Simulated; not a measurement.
# As2Ni2Tb, PBE: a self-consistent calculation at fixed positions

Program: an electronic-structure code (development build), plane waves with its own PAW datasets. The cell is a crystal's, with a point defect. It was generated, and needn't be a real material.

## Input

Lengths are in Å, energies in eV and positions fractional. Keys for the starting density, mixing and convergence are left out.

```yaml
crystal:
  lattice:
    - [0.027243, 3.925113, -0.076821]
    - [3.929504, 0.027243, -0.035314]
    - [2.021092, 2.069104, -4.82095]
  atoms:
    - { symbol: As, position: [0.793859, 0.201218, 0.513963] }
    - { symbol: Ni, position: [0.171673, 0.673394, 0.504596] }
    - { symbol: Tb, position: [0.040624, 0.979385, 0.006603] }
    - { symbol: Ni, position: [0.376899, 0.395217, 0.263554] }
    - { symbol: As, position: [0.589675, 0.594757, 0.729504] }
kpoints:
  mp_grid: { grid: [5, 5, 4], shift: [0.5, 0.5, 0.5] }
magnetization:
  spin_polarized: false
scf:
  occupations: { method: fermi_dirac }
  lower_state_search: "off"
hamiltonian:
  pseudopotentials: { kind: paw }
  xc: pbe
basis:
  ecutwfc: 420
```

## Result

- Free energy: -31329.6369 eV per cell, -6265.9274 eV per atom (its zero depends on the PAW datasets)
- Energy extrapolated to zero smearing: -31329.2142 eV per cell
- Valence electrons: 85
- k-points at the start of the run: 50
- Spin: not polarised

Electrons near each atom are the smooth valence density's integral over a sphere (radii in Å: As 1.40, Ni 1.38, Tb 1.40). The spheres may overlap, only waves up to 11 Å⁻¹ are summed, and the values aren't ionic charges.

| Atom | Electrons |
|---|---|
| As 1 | 14.95 |
| Ni 2 | 18.69 |
| Tb 3 | 17.01 |
| Ni 4 | 18.42 |
| As 5 | 14.96 |

Long-wave Fourier components of the smooth valence density, as its integral over the cell times exp(-iG·r), in electrons:

| h k l | d, Å | Re | Im |
|---|---|---|---|
| 0 0 1 | 4.762 | -16.2 | -2.60 |
| 1 0 1 | 3.678 | -12.1 | 0.05 |
| 0 1 1 | 3.655 | 4.26 | 1.21 |
| 0 1 0 | 3.610 | -11.3 | 1.39 |
| 1 0 0 | 3.578 | 2.75 | -10.0 |
| 1 1 1 | 2.795 | 14.6 | -10.0 |
| 1 -1 0 | 2.757 | 11.5 | 2.80 |
| 1 0 2 | 2.516 | 37.1 | -2.19 |
| 0 1 2 | 2.491 | 25.2 | 5.81 |
| 1 1 2 | 2.454 | 16.4 | 1.62 |
| 0 1 -1 | 2.448 | 26.2 | -3.41 |
| 1 0 -1 | 2.422 | 16.4 | -1.29 |
| 1 -1 1 | 2.402 | 26.4 | -13.0 |
| 0 0 2 | 2.381 | 9.65 | -3.07 |

This state isn't known to be the ground state.
